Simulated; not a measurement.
# Se2Cu3Cl2O6, PBE: a self-consistent calculation at fixed positions

Program: an electronic-structure code (development build), plane waves with its own PAW datasets. The cell is a slab in vacuum. It was generated, and needn't be a real material.

## Input

Lengths are in Å, energies in eV and positions fractional. Keys for the starting density, mixing and convergence are left out.

```yaml
crystal:
  lattice:
    - [5.443659, 0.0, 0.0]
    - [-2.193124, 7.575698, 0.0]
    - [0.0, 0.0, 21.39610145]
  atoms:
    - { symbol: Se, position: [0.960733, 0.816495, 0.52540542] }
    - { symbol: Se, position: [0.55095, 0.392727, 0.60273137] }
    - { symbol: Cu, position: [0.742022, 0.103738, 0.56513856] }
    - { symbol: Cu, position: [0.505228, 0.852596, 0.42901953] }
    - { symbol: Cu, position: [0.306394, 0.22464, 0.4652733] }
    - { symbol: Cl, position: [0.680102, 0.643729, 0.39759485] }
    - { symbol: Cl, position: [0.142282, 0.437433, 0.49923789] }
    - { symbol: O, position: [0.002493, 0.971176, 0.59045138] }
    - { symbol: O, position: [0.083776, 0.15803, 0.39726863] }
    - { symbol: O, position: [0.512896, 0.235672, 0.53583853] }
    - { symbol: O, position: [0.731546, 0.923088, 0.50149574] }
    - { symbol: O, position: [0.611571, 0.15437, 0.41597672] }
    - { symbol: O, position: [0.224508, 0.917515, 0.48421358] }
kpoints:
  mp_grid: { grid: [4, 3, 1], shift: [0.0, 0.5, 0.0] }
magnetization:
  spin_polarized: false
scf:
  occupations: { method: fermi_dirac }
  lower_state_search: "off"
hamiltonian:
  pseudopotentials: { kind: paw }
  xc: pbe
efield:
  axis: 3
  dipole_correction: true
basis:
  ecutwfc: 420
```

## Result

- Free energy: -36361.7357 eV per cell, -2797.0566 eV per atom (its zero depends on the PAW datasets)
- Energy extrapolated to zero smearing: -36361.4783 eV per cell
- Valence electrons: 139
- k-points at the start of the run: 7
- Spin: not polarised

Electrons near each atom are the smooth valence density's integral over a sphere (radii in Å: Se 1.40, Cu 1.40, Cl 1.28, O 0.95). The spheres may overlap, only waves up to 11 Å⁻¹ are summed, and the values aren't ionic charges.

| Atom | Electrons |
|---|---|
| Se 1 | 16.27 |
| Se 2 | 14.87 |
| Cu 3 | 18.51 |
| Cu 4 | 18.36 |
| Cu 5 | 18.87 |
| Cl 6 | 6.11 |
| Cl 7 | 6.14 |
| O 8 | 5.57 |
| O 9 | 5.25 |
| O 10 | 5.61 |
| O 11 | 5.70 |
| O 12 | 5.23 |
| O 13 | 5.72 |

Long-wave Fourier components of the smooth valence density, as its integral over the cell times exp(-iG·r), in electrons:

| h k l | d, Å | Re | Im |
|---|---|---|---|
| 0 0 1 | 21.396 | -126 | 0.46 |
| 0 0 2 | 10.698 | 92.0 | -0.47 |
| 0 1 0 | 7.576 | 35.3 | -16.4 |
| 0 1 1 | 7.141 | -25.2 | 10.2 |
| 0 1 -1 | 7.141 | -42.4 | 18.0 |
| 0 0 3 | 7.132 | -48.6 | -0.18 |
| 0 1 2 | 6.183 | 15.6 | -2.37 |
| 0 1 -2 | 6.183 | 43.0 | -13.9 |
| 0 0 4 | 5.349 | 9.26 | 1.38 |
| 1 0 0 | 5.229 | -21.5 | 11.1 |
| 0 1 3 | 5.193 | -8.11 | -3.68 |
| 0 1 -3 | 5.193 | -35.1 | 5.19 |
| 1 0 1 | 5.080 | 7.34 | -3.29 |
| 1 0 -1 | 5.080 | 28.3 | -13.0 |

This state isn't known to be the ground state.
